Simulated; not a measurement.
# Cl8K2Au2, r2SCAN: a self-consistent calculation at fixed positions

Program: an electronic-structure code (development build), plane waves with its own PAW datasets. The cell is a known structure type with other elements put in, then strained and with its atoms displaced. It was generated, and needn't be a real material.

## Input

Lengths are in Å, energies in eV and positions fractional. Keys for the starting density, mixing and convergence are left out.

```yaml
crystal:
  lattice:
    - [-0.092585, 5.740041, 0.062464]
    - [1.371095, -2.826472, 6.013565]
    - [9.277154, -0.153105, 0.073017]
  atoms:
    - { symbol: Cl, position: [0.31651, 0.026336, 0.152042] }
    - { symbol: Cl, position: [0.775841, 0.941797, 0.366179] }
    - { symbol: Cl, position: [0.687124, 0.974521, 0.832138] }
    - { symbol: Cl, position: [0.184495, 0.994633, 0.679512] }
    - { symbol: K, position: [0.693964, 0.47543, 0.755057] }
    - { symbol: K, position: [0.256055, 0.488874, 0.244783] }
    - { symbol: Cl, position: [0.174598, 0.386277, 0.908189] }
    - { symbol: Cl, position: [0.288488, 0.623318, 0.573782] }
    - { symbol: Cl, position: [0.854945, 0.63437, 0.067018] }
    - { symbol: Cl, position: [0.695971, 0.352405, 0.430494] }
    - { symbol: Au, position: [0.04628, 0.009705, 0.013335] }
    - { symbol: Au, position: [0.494098, 0.999707, 0.50492] }
kpoints:
  mp_grid: { grid: [4, 3, 2], shift: [0.5, 0.0, 0.0] }
magnetization:
  spin_polarized: false
scf:
  occupations: { method: fermi_dirac, width: 0.0579 }
  lower_state_search: "off"
hamiltonian:
  pseudopotentials: { kind: paw }
  xc: r2scan
basis:
  ecutwfc: 500
```

## Result

- Free energy: -38091.3662 eV per cell, -3174.2805 eV per atom (its zero depends on the PAW datasets)
- Energy extrapolated to zero smearing: -38091.3662 eV per cell
- Valence electrons: 112
- k-points at the start of the run: 12
- Spin: not polarised

Electrons near each atom are the smooth valence density's integral over a sphere (radii in Å: Cl 1.28, K 1.40, Au 1.40). The spheres may overlap, only waves up to 11 Å⁻¹ are summed, and the values aren't ionic charges.

| Atom | Electrons |
|---|---|
| Cl 1 | 6.68 |
| Cl 2 | 6.22 |
| Cl 3 | 6.15 |
| Cl 4 | 6.16 |
| K 5 | 7.81 |
| K 6 | 7.80 |
| Cl 7 | 6.23 |
| Cl 8 | 6.27 |
| Cl 9 | 6.27 |
| Cl 10 | 6.38 |
| Au 11 | 18.29 |
| Au 12 | 18.08 |

Long-wave Fourier components of the smooth valence density, as its integral over the cell times exp(-iG·r), in electrons:

| h k l | d, Å | Re | Im |
|---|---|---|---|
| 0 0 1 | 9.042 | -0.05 | 1.58 |
| 0 1 0 | 6.033 | 25.2 | -0.38 |
| 0 1 1 | 5.629 | -0.46 | -1.69 |
| 1 0 0 | 5.226 | -1.89 | -5.77 |
| 1 -1 0 | 5.137 | 0.33 | -4.20 |
| 1 -1 -1 | 4.733 | 29.7 | -3.76 |
| 1 0 1 | 4.653 | 28.7 | -7.94 |
| 0 1 -1 | 4.571 | -1.11 | -0.75 |
| 0 0 2 | 4.521 | 20.2 | -2.00 |
| 1 0 -1 | 4.406 | 37.1 | -3.16 |
| 1 -1 1 | 4.241 | 34.7 | -5.45 |
| 0 1 2 | 4.079 | 33.6 | -2.42 |
| 1 -1 -2 | 3.631 | 11.0 | -3.33 |
| 1 0 2 | 3.531 | -13.3 | -4.20 |

This state isn't known to be the ground state.
